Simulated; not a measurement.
# La2In2As2O2, a composed functional: a self-consistent calculation at fixed positions

Program: an electronic-structure code (development build), plane waves with its own PAW datasets. The cell is a known structure type with other elements put in, then strained and with its atoms displaced. It was generated, and needn't be a real material.

## Input

Lengths are in Å, energies in eV and positions fractional. Keys for the starting density, mixing and convergence are left out.

```yaml
crystal:
  lattice:
    - [4.331653, -0.002291, -0.076833]
    - [-0.002291, 4.292156, 0.044546]
    - [-0.170851, 0.099055, 9.650052]
  atoms:
    - { symbol: La, position: [0.255383, 0.243429, 0.133031] }
    - { symbol: La, position: [0.758708, 0.756085, 0.867352] }
    - { symbol: In, position: [0.7439, 0.248595, 0.499536] }
    - { symbol: In, position: [0.260767, 0.758559, 0.501528] }
    - { symbol: As, position: [0.244284, 0.24743, 0.65827] }
    - { symbol: As, position: [0.740085, 0.751031, 0.337581] }
    - { symbol: O, position: [0.754915, 0.243366, 0.001896] }
    - { symbol: O, position: [0.247191, 0.748485, 0.004242] }
kpoints:
  mp_grid: { grid: [4, 4, 2], shift: [0.0, 0.5, 0.0] }
magnetization:
  spin_polarized: false
scf:
  occupations: { method: fermi_dirac, width: 0.0444 }
  lower_state_search: "off"
hamiltonian:
  pseudopotentials: { kind: paw }
  xc: { exchange: r2scan, correlation: pbe }
basis:
  ecutwfc: 500
```

## Result

- Free energy: -34624.1991 eV per cell, -4328.0249 eV per atom (its zero depends on the PAW datasets)
- Energy extrapolated to zero smearing: -34624.1864 eV per cell
- Valence electrons: 90
- k-points at the start of the run: 16
- Spin: not polarised

Electrons near each atom are the smooth valence density's integral over a sphere (radii in Å: La 1.40, In 1.40, As 1.40, O 0.95). The spheres may overlap, only waves up to 11 Å⁻¹ are summed, and the values aren't ionic charges.

| Atom | Electrons |
|---|---|
| La 1 | 8.09 |
| La 2 | 8.08 |
| In 3 | 11.65 |
| In 4 | 11.66 |
| As 5 | 14.26 |
| As 6 | 14.22 |
| O 7 | 5.67 |
| O 8 | 5.67 |

Long-wave Fourier components of the smooth valence density, as its integral over the cell times exp(-iG·r), in electrons:

| h k l | d, Å | Re | Im |
|---|---|---|---|
| 0 0 1 | 9.644 | -14.8 | -0.37 |
| 0 0 2 | 4.822 | 19.3 | -0.87 |
| 1 0 0 | 4.330 | -0.96 | -0.01 |
| 0 1 0 | 4.292 | 1.57 | 0.00 |
| 1 0 -1 | 4.003 | -9.89 | -1.11 |
| 0 1 1 | 3.951 | 11.1 | 0.36 |
| 1 0 1 | 3.899 | 12.9 | 1.60 |
| 0 1 -1 | 3.891 | -11.6 | 0.19 |
| 1 0 -2 | 3.280 | 28.2 | 0.09 |
| 0 1 2 | 3.239 | -27.2 | -0.61 |
| 0 0 3 | 3.215 | 7.52 | 0.45 |
| 0 1 -2 | 3.173 | 27.8 | -0.37 |
| 1 0 2 | 3.166 | -28.3 | -0.99 |
| 1 -1 0 | 3.049 | 3.90 | 0.70 |

This state isn't known to be the ground state.
